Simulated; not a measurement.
# K4ZnAs2, a composed functional: a self-consistent calculation at fixed positions

Program: an electronic-structure code (development build), plane waves with its own PAW datasets. The cell is strained, with displaced atoms. It was generated, and needn't be a real material.

## Input

Lengths are in Å, energies in eV and positions fractional. Keys for the starting density, mixing and convergence are left out.

```yaml
crystal:
  lattice:
    - [5.894476, -0.069693, -0.075859]
    - [2.886464, 4.868459, -0.036336]
    - [2.808896, 1.602444, 9.058651]
  atoms:
    - { symbol: K, position: [0.806007, 0.780922, 0.647412] }
    - { symbol: K, position: [0.238847, 0.192258, 0.383014] }
    - { symbol: K, position: [0.559331, 0.651695, 0.176341] }
    - { symbol: K, position: [0.421634, 0.384464, 0.823386] }
    - { symbol: Zn, position: [0.939272, 0.032256, 0.996791] }
    - { symbol: As, position: [0.952751, 0.852328, 0.27134] }
    - { symbol: As, position: [0.123967, 0.10467, 0.71611] }
kpoints:
  mp_grid: { grid: [4, 4, 2], shift: [0.5, 0.5, 0.5] }
magnetization:
  spin_polarized: false
scf:
  occupations: { method: cold, width: 0.0809 }
  lower_state_search: "off"
hamiltonian:
  pseudopotentials: { kind: paw }
  xc: { exchange: r2scan, correlation: pbesol }
basis:
  ecutwfc: 500
```

## Result

- Free energy: -19257.4800 eV per cell, -2751.0686 eV per atom (its zero depends on the PAW datasets)
- Energy extrapolated to zero smearing: -19257.4800 eV per cell
- Valence electrons: 78
- k-points at the start of the run: 16
- Spin: not polarised

Electrons near each atom are the smooth valence density's integral over a sphere (radii in Å: K 1.40, Zn 1.40, As 1.40). The spheres may overlap, only waves up to 11 Å⁻¹ are summed, and the values aren't ionic charges.

| Atom | Electrons |
|---|---|
| K 1 | 7.84 |
| K 2 | 7.86 |
| K 3 | 7.85 |
| K 4 | 7.83 |
| Zn 5 | 11.02 |
| As 6 | 13.97 |
| As 7 | 13.99 |

Long-wave Fourier components of the smooth valence density, as its integral over the cell times exp(-iG·r), in electrons:

| h k l | d, Å | Re | Im |
|---|---|---|---|
| 0 0 1 | 9.094 | 2.69 | 1.08 |
| 1 0 0 | 5.038 | 21.8 | -2.66 |
| 1 1 1 | 4.896 | 27.3 | 0.51 |
| 0 1 0 | 4.825 | 22.7 | 1.71 |
| 1 0 1 | 4.746 | 6.60 | 4.79 |
| 1 1 0 | 4.725 | 8.12 | 1.57 |
| 0 1 1 | 4.614 | 17.3 | 0.34 |
| 0 0 2 | 4.547 | -23.2 | -1.31 |
| 1 0 -1 | 4.132 | -8.67 | 6.81 |
| 1 1 2 | 3.990 | -8.86 | 1.36 |
| 0 1 -1 | 3.980 | -15.7 | -1.45 |
| 1 1 -1 | 3.726 | 9.41 | 4.59 |
| 1 0 2 | 3.687 | 7.36 | 4.36 |
| 0 1 2 | 3.647 | 11.6 | -8.26 |

This state isn't known to be the ground state.
